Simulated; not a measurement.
# Mn2As2, PBEsol: a self-consistent calculation at fixed positions

Program: an electronic-structure code (development build), plane waves with its own PAW datasets. The cell is strained, with displaced atoms. It was generated, and needn't be a real material.

## Input

Lengths are in Å, energies in eV and positions fractional. Keys for the starting density, mixing and convergence are left out.

```yaml
crystal:
  lattice:
    - [1.857347, 3.238701, 0.000749]
    - [-1.835668, 3.226185, -0.064396]
    - [0.099929, -0.056368, 5.396052]
  atoms:
    - { symbol: Mn, position: [0.003436, 0.022926, 0.992679], spin: 4.5, spin_axis: [1.0, 0.0, 0.0] }
    - { symbol: Mn, position: [0.035052, 0.976001, 0.485452], spin: 4.5, spin_axis: [-0.5, 0.86602, 0.0] }
    - { symbol: As, position: [0.287769, 0.354923, 0.255994] }
    - { symbol: As, position: [0.649244, 0.676791, 0.732992] }
kpoints:
  mp_grid: { grid: [6, 6, 4], shift: [0.5, 0.0, 0.5] }
magnetization:
  noncollinear: true
  spin_orbit: false
scf:
  occupations: { method: fermi_dirac }
hamiltonian:
  pseudopotentials: { kind: paw }
  xc: pbesol
basis:
  ecutwfc: 420
```

## Result

- Free energy: -17364.0649 eV per cell, -4341.0162 eV per atom (its zero depends on the PAW datasets)
- Energy extrapolated to zero smearing: -17364.0161 eV per cell
- Valence electrons: 60
- k-points at the start of the run: 72
- Spin: spinor wavefunctions
- Total spin moment of the cell: about (3.5, 4.3, 0.0) μB

Electrons near each atom are the smooth valence density's integral over a sphere (radii in Å: Mn 1.40, As 1.40). The spheres may overlap, only waves up to 11 Å⁻¹ are summed, and the values aren't ionic charges. The spin moments are the program's own, under a smooth weight round each atom that overlaps its neighbours', so an atom can show some of a neighbour's spin and they needn't add up to the total.

| Atom | Electrons | Spin moment (x, y, z), μB |
|---|---|---|
| Mn 1 | 14.52 | 1.80, 2.15, 0.00 |
| Mn 2 | 14.76 | 1.57, 1.92, 0.00 |
| As 3 | 14.32 | -0.01, -0.01, 0.00 |
| As 4 | 14.24 | -0.02, -0.02, 0.00 |

Long-wave Fourier components of the smooth valence density, as its integral over the cell times exp(-iG·r), in electrons:

| h k l | d, Å | Re | Im |
|---|---|---|---|
| 0 0 1 | 5.393 | -1.85 | -0.67 |
| 1 1 0 | 3.232 | 10.1 | -3.69 |
| 1 0 0 | 3.215 | 12.7 | -4.39 |
| 0 1 0 | 3.195 | 10.3 | 1.20 |
| 0 1 -1 | 2.800 | 16.6 | -4.75 |
| 1 1 -1 | 2.797 | -15.3 | -1.48 |
| 1 0 1 | 2.788 | -16.2 | -2.32 |
| 1 1 1 | 2.748 | 16.3 | 0.79 |
| 1 0 -1 | 2.736 | 17.8 | 5.24 |
| 0 1 1 | 2.700 | -14.7 | -2.33 |
| 0 0 2 | 2.696 | 0.65 | 1.38 |
| 0 1 -2 | 2.104 | 21.4 | -3.07 |
| 1 1 -2 | 2.092 | 24.9 | -3.68 |
| 1 0 2 | 2.088 | 23.4 | 2.41 |

This state isn't known to be the ground state.
